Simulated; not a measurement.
# FeSn, LDA +U with spin-orbit coupling: a self-consistent calculation at fixed positions

Program: an electronic-structure code (development build), plane waves with its own PAW datasets. The cell is a known structure type with other elements put in, then strained and with its atoms displaced. It was generated, and needn't be a real material.

## Input

Lengths are in Å, energies in eV and positions fractional. Keys for the starting density, mixing and convergence are left out.

```yaml
crystal:
  lattice:
    - [3.216036, 0.049285, 0.016019]
    - [0.049285, 3.27194, -0.002951]
    - [0.016019, -0.002951, 3.229268]
  atoms:
    - { symbol: Fe, position: [0.518946, 0.506639, 0.50599], spin: 4, spin_axis: [0.99987, 0.01532, 0.00498] }
    - { symbol: Sn, position: [0.980363, 0.013429, 0.012423] }
kpoints:
  mp_grid: { grid: [6, 6, 6], shift: [0.5, 0.5, 0.5] }
magnetization:
  noncollinear: true
  spin_orbit: true
scf:
  occupations: { method: fermi_dirac, width: 0.0331 }
hamiltonian:
  pseudopotentials: { kind: paw_fr }
  xc: lda
  hubbard:
    projectors: all-electron-ortho-atomic
    sites: [{ species: Fe, l: d, u_eff: 1.11 }]
basis:
  ecutwfc: 420
```

## Result

- Free energy: -10300.0838 eV per cell, -5150.0419 eV per atom (its zero depends on the PAW datasets)
- Energy extrapolated to zero smearing: -10300.0811 eV per cell
- Valence electrons: 30
- k-points at the start of the run: 216
- Spin: spinor wavefunctions
- Total spin moment of the cell: about (0.9, -1.3, -1.7) μB

Electrons near each atom are the smooth valence density's integral over a sphere (radii in Å: Fe 1.40, Sn 1.40). The spheres may overlap, only waves up to 11 Å⁻¹ are summed, and the values aren't ionic charges. The spin moments are the program's own, under a smooth weight round each atom that overlaps its neighbours', so an atom can show some of a neighbour's spin and they needn't add up to the total.

| Atom | Electrons | Spin moment (x, y, z), μB |
|---|---|---|
| Fe 1 | 15.52 | 0.91, -1.24, -1.64 |
| Sn 2 | 12.42 | -0.01, 0.01, 0.02 |

Eigenvalues of the Hubbard occupation matrices (spin and orbital together):

- Fe 1 3d: 0.37 0.43 0.47 0.49 0.52 0.91 0.92 0.92 0.97 0.97

Long-wave Fourier components of the smooth valence density, as the integral over the cell of the density times exp(-iG·r), in electrons:

| h k l | d, Å | Re | Im |
|---|---|---|---|
| 0 1 0 | 3.271 | -3.26 | -0.24 |
| 0 0 1 | 3.229 | -3.26 | -0.23 |
| 1 0 0 | 3.215 | -3.24 | 2.50 |
| 1 1 0 | 2.328 | 15.8 | -1.30 |
| 0 1 -1 | 2.300 | 15.7 | -0.08 |
| 0 1 1 | 2.296 | 15.6 | -1.75 |
| 1 0 1 | 2.290 | 15.5 | -1.21 |
| 1 0 -1 | 2.267 | 15.3 | 0.44 |
| 1 -1 0 | 2.259 | 15.3 | 0.52 |
| 1 1 1 | 1.894 | -2.99 | 1.38 |
| 1 1 -1 | 1.883 | -3.10 | 1.53 |
| 1 -1 1 | 1.858 | -3.10 | 1.50 |
| 1 -1 -1 | 1.844 | -3.28 | 1.61 |
| 0 2 0 | 1.635 | 10.5 | -1.20 |

This state isn't known to be the ground state.
